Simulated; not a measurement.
# Dy2, r2SCAN: a self-consistent calculation at fixed positions

Program: an electronic-structure code (development build), plane waves with its own PAW datasets. The cell is a known structure type with other elements put in, at an estimated volume. It was generated, and needn't be a real material.

## Input

Lengths are in Å, energies in eV and positions fractional. Keys for the starting density, mixing and convergence are left out.

```yaml
crystal:
  lattice:
    - [1.82329, 3.158029, 0.0]
    - [-1.82329, 3.158029, 0.0]
    - [0.0, 0.0, 5.734309]
  atoms:
    - { symbol: Dy, position: [0.3333, 0.3334, 0.25] }
    - { symbol: Dy, position: [0.6666, 0.6667, 0.75] }
kpoints:
  mp_grid: { grid: [6, 6, 3], shift: [0.0, 0.0, 0.0] }
magnetization:
  spin_polarized: false
scf:
  occupations: { method: fermi_dirac }
  lower_state_search: standard
hamiltonian:
  pseudopotentials: { kind: paw }
  xc: r2scan
basis:
  ecutwfc: 500
```

## Result

- Free energy: -21226.7996 eV per cell, -10613.3998 eV per atom (its zero depends on the PAW datasets)
- Energy extrapolated to zero smearing: -21226.4838 eV per cell
- Valence electrons: 40
- k-points at the start of the run: 56 (the crystal's symmetry wasn't imposed)
- Spin: not polarised

Electrons near each atom are the smooth valence density's integral over a sphere (radii in Å: Dy 1.40). The spheres may overlap, only waves up to 11 Å⁻¹ are summed, and the values aren't ionic charges.

| Atom | Electrons |
|---|---|
| Dy 1 | 17.81 |
| Dy 2 | 17.81 |

Long-wave Fourier components of the smooth valence density, as its integral over the cell times exp(-iG·r), in electrons:

| h k l | d, Å | Re | Im |
|---|---|---|---|
| 0 1 0 | 3.158 | -13.0 | 0.00 |
| 1 0 0 | 3.158 | -13.0 | 0.00 |
| 1 1 0 | 3.158 | -13.0 | 0.00 |
| 0 0 2 | 2.867 | -24.3 | 0.00 |
| 0 1 1 | 2.766 | -20.6 | 0.01 |
| 0 1 -1 | 2.766 | 20.6 | -0.01 |
| 1 0 1 | 2.766 | -20.6 | -0.01 |
| 1 0 -1 | 2.766 | 20.6 | 0.01 |
| 1 1 1 | 2.766 | 20.6 | 0.00 |
| 1 1 -1 | 2.766 | -20.6 | 0.00 |
| 0 1 2 | 2.123 | 9.41 | 0.00 |
| 0 1 -2 | 2.123 | 9.41 | 0.00 |
| 1 0 2 | 2.123 | 9.41 | 0.00 |
| 1 0 -2 | 2.123 | 9.41 | 0.00 |

This state isn't known to be the ground state.
